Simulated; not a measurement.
# Ca2Ti2N4, PBEsol: a self-consistent calculation at fixed positions

Program: an electronic-structure code (development build), plane waves with its own PAW datasets. The cell is strained, with displaced atoms. It was generated, and needn't be a real material.

## Input

Lengths are in Å, energies in eV and positions fractional. Keys for the starting density, mixing and convergence are left out.

```yaml
crystal:
  lattice:
    - [3.800169, 0.039846, -0.009302]
    - [0.036573, 3.535498, 0.00727]
    - [-0.017821, 0.015175, 7.389337]
  atoms:
    - { symbol: Ca, position: [0.243047, 0.758337, 0.843596] }
    - { symbol: Ca, position: [0.755055, 0.254694, 0.152135] }
    - { symbol: Ti, position: [0.24581, 0.748926, 0.41676] }
    - { symbol: Ti, position: [0.764249, 0.256705, 0.592751] }
    - { symbol: "N", position: [0.239099, 0.258381, 0.531769] }
    - { symbol: "N", position: [0.748637, 0.757552, 0.476209] }
    - { symbol: "N", position: [0.259082, 0.741209, 0.160318] }
    - { symbol: "N", position: [0.731519, 0.240442, 0.835095] }
kpoints:
  mp_grid: { grid: [5, 5, 3], shift: [0.5, 0.5, 0.0] }
magnetization:
  spin_polarized: false
scf:
  occupations: { method: fermi_dirac }
  lower_state_search: "off"
hamiltonian:
  pseudopotentials: { kind: paw }
  xc: pbesol
basis:
  ecutwfc: 420
```

## Result

- Free energy: -10060.9453 eV per cell, -1257.6182 eV per atom (its zero depends on the PAW datasets)
- Energy extrapolated to zero smearing: -10060.9451 eV per cell
- Valence electrons: 64
- k-points at the start of the run: 38
- Spin: not polarised

Electrons near each atom are the smooth valence density's integral over a sphere (radii in Å: Ca 1.40, Ti 1.40, N 1.02). The spheres may overlap, only waves up to 11 Å⁻¹ are summed, and the values aren't ionic charges.

| Atom | Electrons |
|---|---|
| Ca 1 | 8.61 |
| Ca 2 | 8.59 |
| Ti 3 | 12.33 |
| Ti 4 | 12.58 |
| N 5 | 5.13 |
| N 6 | 5.11 |
| N 7 | 4.82 |
| N 8 | 4.90 |

Long-wave Fourier components of the smooth valence density, as its integral over the cell times exp(-iG·r), in electrons:

| h k l | d, Å | Re | Im |
|---|---|---|---|
| 0 0 1 | 7.389 | -12.7 | 0.98 |
| 1 0 0 | 3.800 | 1.03 | -0.03 |
| 0 0 2 | 3.695 | 6.55 | -1.09 |
| 0 1 0 | 3.535 | -0.26 | -0.01 |
| 1 0 -1 | 3.386 | 2.26 | 0.05 |
| 1 0 1 | 3.372 | -4.45 | 0.46 |
| 0 1 1 | 3.194 | 6.25 | 0.25 |
| 0 1 -1 | 3.184 | -5.42 | -0.87 |
| 1 0 -2 | 2.655 | -12.9 | 0.09 |
| 1 0 2 | 2.642 | 14.0 | -1.08 |
| 1 1 0 | 2.615 | 22.8 | -0.38 |
| 1 -1 0 | 2.562 | -22.4 | 0.45 |
| 0 1 2 | 2.559 | -17.4 | 1.68 |
| 0 1 -2 | 2.549 | 17.0 | -0.29 |

This state isn't known to be the ground state.
